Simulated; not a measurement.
# Cs2Cl2I6, PBE: a self-consistent calculation at fixed positions

Program: an electronic-structure code (development build), plane waves with its own PAW datasets. The cell is a known structure type with other elements put in, at an estimated volume. It was generated, and needn't be a real material.

## Input

Lengths are in Å, energies in eV and positions fractional. Keys for the starting density, mixing and convergence are left out.

```yaml
crystal:
  lattice:
    - [8.161813, 0.0, 0.0]
    - [-4.080907, 7.06834, 0.0]
    - [0.0, 0.0, 6.837543]
  atoms:
    - { symbol: Cs, position: [0.3333, 0.6667, 0.75] }
    - { symbol: Cs, position: [0.6666, 0.3333, 0.25] }
    - { symbol: Cl, position: [0.0, 0.0, 0.0] }
    - { symbol: Cl, position: [0.0, 0.0, 0.5] }
    - { symbol: I, position: [0.15948, 0.31895, 0.25] }
    - { symbol: I, position: [0.84053, 0.15948, 0.75] }
    - { symbol: I, position: [0.68105, 0.84053, 0.25] }
    - { symbol: I, position: [0.84052, 0.68105, 0.75] }
    - { symbol: I, position: [0.15947, 0.84052, 0.25] }
    - { symbol: I, position: [0.31895, 0.15947, 0.75] }
kpoints:
  mp_grid: { grid: [3, 3, 3], shift: [0.0, 0.0, 0.5] }
magnetization:
  spin_polarized: false
scf:
  occupations: { method: fermi_dirac }
  lower_state_search: "off"
hamiltonian:
  pseudopotentials: { kind: paw }
  xc: pbe
basis:
  ecutwfc: 420
```

## Result

- Free energy: -58579.6539 eV per cell, -5857.9654 eV per atom (its zero depends on the PAW datasets)
- Energy extrapolated to zero smearing: -58579.4800 eV per cell
- Valence electrons: 134
- k-points at the start of the run: 8
- Spin: not polarised

Electrons near each atom are the smooth valence density's integral over a sphere (radii in Å: Cs 1.40, Cl 1.28, I 1.40). The spheres may overlap, only waves up to 11 Å⁻¹ are summed, and the values aren't ionic charges.

| Atom | Electrons |
|---|---|
| Cs 1 | 6.67 |
| Cs 2 | 6.67 |
| Cl 3 | 6.15 |
| Cl 4 | 6.15 |
| I 5 | 15.01 |
| I 6 | 15.01 |
| I 7 | 15.01 |
| I 8 | 15.01 |
| I 9 | 15.01 |
| I 10 | 15.01 |

Long-wave Fourier components of the smooth valence density, as its integral over the cell times exp(-iG·r), in electrons:

| h k l | d, Å | Re | Im |
|---|---|---|---|
| 0 1 0 | 7.068 | 25.2 | 0.00 |
| 1 0 0 | 7.068 | 25.2 | 0.00 |
| 1 -1 0 | 7.068 | 25.2 | 0.00 |
| 0 1 1 | 4.914 | 11.5 | 0.00 |
| 0 1 -1 | 4.914 | -11.5 | 0.00 |
| 1 0 1 | 4.914 | -11.5 | 0.00 |
| 1 0 -1 | 4.914 | 11.5 | 0.00 |
| 1 -1 1 | 4.914 | 11.5 | 0.00 |
| 1 -1 -1 | 4.914 | -11.5 | 0.00 |
| 1 1 0 | 4.081 | -5.91 | 0.00 |
| 1 -2 0 | 4.081 | -5.91 | 0.00 |
| 2 -1 0 | 4.081 | -5.91 | 0.01 |
| 0 2 0 | 3.534 | -29.8 | 0.00 |
| 2 0 0 | 3.534 | -29.8 | 0.00 |

This state isn't known to be the ground state.
